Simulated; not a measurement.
# Ge2Zn2Ca4O8, r2SCAN: a self-consistent calculation at fixed positions

Program: an electronic-structure code (development build), plane waves with its own PAW datasets. The cell is a known structure type with other elements put in, then strained and with its atoms displaced. It was generated, and needn't be a real material.

## Input

Lengths are in Å, energies in eV and positions fractional. Keys for the starting density, mixing and convergence are left out.

```yaml
crystal:
  lattice:
    - [7.582905, 0.017516, -0.003073]
    - [0.013668, 5.953487, -0.020162]
    - [0.00422, -0.01923, 5.642507]
  atoms:
    - { symbol: Ge, position: [0.242899, 0.679243, 0.982856] }
    - { symbol: Ge, position: [0.771399, 0.328165, 0.480663] }
    - { symbol: Zn, position: [0.014389, 0.178547, 0.980741] }
    - { symbol: Zn, position: [0.499457, 0.790182, 0.503693] }
    - { symbol: Ca, position: [0.271573, 0.331079, 0.471007] }
    - { symbol: Ca, position: [0.764239, 0.697192, 0.986273] }
    - { symbol: Ca, position: [1.7e-05, 0.814661, 0.465433] }
    - { symbol: Ca, position: [0.50535, 0.209809, 0.018687] }
    - { symbol: O, position: [0.241858, 0.379349, 0.935223] }
    - { symbol: O, position: [0.737154, 0.643968, 0.402053] }
    - { symbol: O, position: [0.300786, 0.682852, 0.319894] }
    - { symbol: O, position: [0.753365, 0.334627, 0.855872] }
    - { symbol: O, position: [0.072505, 0.849293, 0.889846] }
    - { symbol: O, position: [0.526553, 0.177232, 0.443731] }
    - { symbol: O, position: [0.459601, 0.769444, 0.880203] }
    - { symbol: O, position: [0.939992, 0.182975, 0.355061] }
kpoints:
  mp_grid: { grid: [3, 3, 3], shift: [0.0, 0.5, 0.0] }
magnetization:
  spin_polarized: false
scf:
  occupations: { method: gaussian, width: 0.2308 }
  lower_state_search: "off"
hamiltonian:
  pseudopotentials: { kind: paw }
  xc: r2scan
basis:
  ecutwfc: 500
```

## Result

- Free energy: -27100.0431 eV per cell, -1693.7527 eV per atom (its zero depends on the PAW datasets)
- Energy extrapolated to zero smearing: -27100.0151 eV per cell
- Valence electrons: 140
- k-points at the start of the run: 14
- Spin: not polarised

Electrons near each atom are the smooth valence density's integral over a sphere (radii in Å: Ge 1.40, Zn 1.40, Ca 1.40, O 0.95). The spheres may overlap, only waves up to 11 Å⁻¹ are summed, and the values aren't ionic charges.

| Atom | Electrons |
|---|---|
| Ge 1 | 14.44 |
| Ge 2 | 13.79 |
| Zn 3 | 11.20 |
| Zn 4 | 11.35 |
| Ca 5 | 8.58 |
| Ca 6 | 8.47 |
| Ca 7 | 8.50 |
| Ca 8 | 8.52 |
| O 9 | 5.74 |
| O 10 | 5.70 |
| O 11 | 5.72 |
| O 12 | 5.64 |
| O 13 | 5.77 |
| O 14 | 5.65 |
| O 15 | 5.70 |
| O 16 | 5.79 |

Long-wave Fourier components of the smooth valence density, as its integral over the cell times exp(-iG·r), in electrons:

| h k l | d, Å | Re | Im |
|---|---|---|---|
| 1 0 0 | 7.583 | -0.78 | -1.35 |
| 0 1 0 | 5.953 | -9.22 | 1.83 |
| 0 0 1 | 5.642 | 1.51 | -2.70 |
| 1 1 0 | 4.693 | 18.8 | -7.52 |
| 1 -1 0 | 4.672 | -9.11 | 7.38 |
| 1 0 1 | 4.527 | 10.8 | -17.8 |
| 1 0 -1 | 4.526 | 7.93 | -17.3 |
| 0 1 -1 | 4.109 | 2.41 | 3.66 |
| 0 1 1 | 4.082 | -2.34 | 4.44 |
| 2 0 0 | 3.791 | -5.13 | 4.97 |
| 1 1 -1 | 3.617 | 1.50 | 5.45 |
| 1 -1 1 | 3.608 | 4.25 | 3.08 |
| 1 1 1 | 3.599 | 7.32 | 7.10 |
| 1 -1 -1 | 3.589 | 2.19 | 5.82 |

This state isn't known to be the ground state.
